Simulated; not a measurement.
# Te4Os6K2, revPBE: a self-consistent calculation at fixed positions

Program: an electronic-structure code (development build), plane waves with its own PAW datasets. The cell is a known structure type with other elements put in, at an estimated volume. It was generated, and needn't be a real material.

## Input

Lengths are in Å, energies in eV and positions fractional. Keys for the starting density, mixing and convergence are left out.

```yaml
crystal:
  lattice:
    - [0.0, 4.322352, 0.0]
    - [8.280817, -2.161176, 0.0]
    - [3.246133, 0.0, -8.091314]
  atoms:
    - { symbol: Te, position: [0.5213, 0.0426, 0.7577] }
    - { symbol: Te, position: [0.4787, 0.9574, 0.2423] }
    - { symbol: Os, position: [0.5843, 0.1686, 0.3976] }
    - { symbol: Os, position: [0.4157, 0.8314, 0.6024] }
    - { symbol: Te, position: [0.7983, 0.5966, 0.6939] }
    - { symbol: Te, position: [0.2017, 0.4034, 0.3061] }
    - { symbol: K, position: [0.1336, 0.2672, 0.9554] }
    - { symbol: K, position: [0.8664, 0.7328, 0.0446] }
    - { symbol: Os, position: [0.9304, 0.8608, 0.4136] }
    - { symbol: Os, position: [0.0696, 0.1392, 0.5864] }
    - { symbol: Os, position: [0.6959, 0.3918, 0.5289] }
    - { symbol: Os, position: [0.3041, 0.6082, 0.4711] }
kpoints:
  mp_grid: { grid: [4, 3, 3], shift: [0.0, 0.5, 0.0] }
magnetization:
  spin_polarized: false
scf:
  occupations: { method: cold, width: 0.1929 }
  lower_state_search: "off"
hamiltonian:
  pseudopotentials: { kind: paw }
  xc: revpbe
basis:
  ecutwfc: 420
```

## Result

- Free energy: -99383.6969 eV per cell, -8281.9747 eV per atom (its zero depends on the PAW datasets)
- Energy extrapolated to zero smearing: -99383.6874 eV per cell
- Valence electrons: 178
- k-points at the start of the run: 19
- Spin: not polarised

Electrons near each atom are the smooth valence density's integral over a sphere (radii in Å: Te 1.40, Os 1.40, K 1.40). The spheres may overlap, only waves up to 11 Å⁻¹ are summed, and the values aren't ionic charges.

| Atom | Electrons |
|---|---|
| Te 1 | 14.40 |
| Te 2 | 14.40 |
| Os 3 | 15.02 |
| Os 4 | 15.02 |
| Te 5 | 14.30 |
| Te 6 | 14.30 |
| K 7 | 7.83 |
| K 8 | 7.83 |
| Os 9 | 14.97 |
| Os 10 | 14.97 |
| Os 11 | 14.93 |
| Os 12 | 14.93 |

Long-wave Fourier components of the smooth valence density, as its integral over the cell times exp(-iG·r), in electrons:

| h k l | d, Å | Re | Im |
|---|---|---|---|
| 0 0 1 | 8.091 | -71.0 | 0.00 |
| 0 1 0 | 7.685 | 12.8 | 0.00 |
| 0 1 1 | 7.031 | -0.98 | 0.00 |
| 0 1 -1 | 4.758 | 5.94 | 0.00 |
| 0 1 2 | 4.300 | -1.52 | 0.00 |
| 1 0 0 | 4.161 | -14.6 | 0.00 |
| 1 -1 0 | 4.161 | -14.6 | 0.00 |
| 0 2 1 | 4.115 | 22.3 | 0.00 |
| 0 0 2 | 4.046 | 8.33 | 0.00 |
| 1 0 1 | 3.862 | -2.96 | 0.00 |
| 1 -1 -1 | 3.862 | -2.96 | 0.00 |
| 0 2 0 | 3.843 | 4.32 | 0.00 |
| 1 0 -1 | 3.557 | 21.2 | 0.00 |
| 1 -1 1 | 3.557 | 21.2 | 0.00 |

This state isn't known to be the ground state.
